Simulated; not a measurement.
# Cl2N2Zr2, a composed functional: a self-consistent calculation at fixed positions

Program: an electronic-structure code (development build), plane waves with its own PAW datasets. The cell matches entry 1521250 of the Crystallography Open Database, at 1.004 times its volume per atom.

## Input

Lengths are in Å, energies in eV and positions fractional. Keys for the starting density, mixing and convergence are left out.

```yaml
crystal:
  lattice:
    - [1.804045, 3.124696, 0.0]
    - [-1.804045, 3.124696, 0.0]
    - [0.0, -2.083131, 9.234735]
  atoms:
    - { symbol: Cl, position: [0.3868, 0.3868, 0.1604] }
    - { symbol: Cl, position: [0.6132, 0.6132, 0.8396] }
    - { symbol: "N", position: [0.2039, 0.2039, 0.6117] }
    - { symbol: "N", position: [0.7961, 0.7961, 0.3883] }
    - { symbol: Zr, position: [0.1194, 0.1194, 0.3582] }
    - { symbol: Zr, position: [0.8806, 0.8806, 0.6418] }
kpoints:
  mp_grid: { grid: [6, 6, 2], shift: [0.0, 0.0, 0.0] }
magnetization:
  spin_polarized: false
scf:
  occupations: { method: gaussian, width: 0.1574 }
  lower_state_search: "off"
hamiltonian:
  pseudopotentials: { kind: paw }
  xc: { exchange: r2scan, correlation: pbesol }
basis:
  ecutwfc: 500
```

## Result

- Free energy: -11361.6810 eV per cell, -1893.6135 eV per atom (its zero depends on the PAW datasets)
- Energy extrapolated to zero smearing: -11361.6810 eV per cell
- Valence electrons: 48
- k-points at the start of the run: 26
- Spin: not polarised

Electrons near each atom are the smooth valence density's integral over a sphere (radii in Å: Cl 1.28, N 1.02, Zr 1.40). The spheres may overlap, only waves up to 11 Å⁻¹ are summed, and the values aren't ionic charges.

| Atom | Electrons |
|---|---|
| Cl 1 | 6.28 |
| Cl 2 | 6.28 |
| N 3 | 5.11 |
| N 4 | 5.11 |
| Zr 5 | 10.20 |
| Zr 6 | 10.20 |

Long-wave Fourier components of the smooth valence density, as its integral over the cell times exp(-iG·r), in electrons:

| h k l | d, Å | Re | Im |
|---|---|---|---|
| 0 0 1 | 9.235 | -14.0 | 0.00 |
| 0 0 2 | 4.617 | -6.54 | 0.00 |
| 1 0 0 | 3.105 | 5.39 | 0.00 |
| 1 1 -1 | 3.105 | 5.39 | 0.00 |
| 0 1 0 | 3.105 | 5.39 | 0.00 |
| 0 0 3 | 3.078 | 7.17 | 0.00 |
| 0 1 -1 | 3.048 | -4.22 | 0.00 |
| 1 0 -1 | 3.048 | -4.22 | 0.00 |
| 1 1 0 | 3.048 | -4.22 | 0.00 |
| 0 1 1 | 2.848 | -14.4 | 0.00 |
| 1 0 1 | 2.848 | -14.4 | 0.00 |
| 1 1 -2 | 2.848 | -14.4 | 0.00 |
| 0 1 -2 | 2.722 | 3.64 | 0.00 |
| 1 0 -2 | 2.722 | 3.64 | 0.00 |

This state isn't known to be the ground state.
